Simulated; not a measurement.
# Ga2Pt2Mn2, PBE: a self-consistent calculation at fixed positions

Program: an electronic-structure code (development build), plane waves with its own PAW datasets. The cell matches entry 1523336 of the Crystallography Open Database, at 0.992 times its volume per atom.

## Input

Lengths are in Å, energies in eV and positions fractional. Keys for the starting density, mixing and convergence are left out.

```yaml
crystal:
  lattice:
    - [4.315726, 0.0, 0.0]
    - [-2.157863, 3.73753, 0.0]
    - [0.0, 0.0, 5.560186]
  atoms:
    - { symbol: Ga, position: [0.3333, 0.6667, 0.75] }
    - { symbol: Ga, position: [0.6666, 0.3333, 0.25] }
    - { symbol: Pt, position: [0.3333, 0.6667, 0.25] }
    - { symbol: Pt, position: [0.6666, 0.3333, 0.75] }
    - { symbol: Mn, position: [0.0, 0.0, 0.0] }
    - { symbol: Mn, position: [0.0, 0.0, 0.5] }
kpoints:
  mp_grid: { grid: [5, 5, 3], shift: [0.0, 0.0, 0.0] }
magnetization:
  spin_polarized: false
scf:
  occupations: { method: gaussian, width: 0.0984 }
  lower_state_search: "off"
hamiltonian:
  pseudopotentials: { kind: paw }
  xc: pbe
basis:
  ecutwfc: 420
```

## Result

- Free energy: -40409.8948 eV per cell, -6734.9825 eV per atom (its zero depends on the PAW datasets)
- Energy extrapolated to zero smearing: -40409.8532 eV per cell
- Valence electrons: 92
- k-points at the start of the run: 18
- Spin: not polarised

Electrons near each atom are the smooth valence density's integral over a sphere (radii in Å: Ga 1.40, Pt 1.40, Mn 1.40). The spheres may overlap, only waves up to 11 Å⁻¹ are summed, and the values aren't ionic charges.

| Atom | Electrons |
|---|---|
| Ga 1 | 12.37 |
| Ga 2 | 12.37 |
| Pt 3 | 17.09 |
| Pt 4 | 17.09 |
| Mn 5 | 14.27 |
| Mn 6 | 14.27 |

Long-wave Fourier components of the smooth valence density, as its integral over the cell times exp(-iG·r), in electrons:

| h k l | d, Å | Re | Im |
|---|---|---|---|
| 0 1 0 | 3.737 | 0.42 | 0.00 |
| 1 0 0 | 3.737 | 0.41 | -0.01 |
| 1 -1 0 | 3.737 | 0.41 | -0.01 |
| 0 1 1 | 3.102 | 3.38 | 0.00 |
| 0 1 -1 | 3.102 | -3.38 | 0.00 |
| 1 0 1 | 3.102 | -3.37 | 0.00 |
| 1 0 -1 | 3.102 | 3.37 | 0.00 |
| 1 -1 1 | 3.102 | 3.37 | 0.00 |
| 1 -1 -1 | 3.102 | -3.37 | 0.00 |
| 0 0 2 | 2.780 | -17.8 | 0.00 |
| 0 1 2 | 2.231 | 31.6 | 0.00 |
| 0 1 -2 | 2.231 | 31.6 | 0.00 |
| 1 0 2 | 2.231 | 31.6 | 0.00 |
| 1 0 -2 | 2.231 | 31.6 | 0.00 |

This state isn't known to be the ground state.
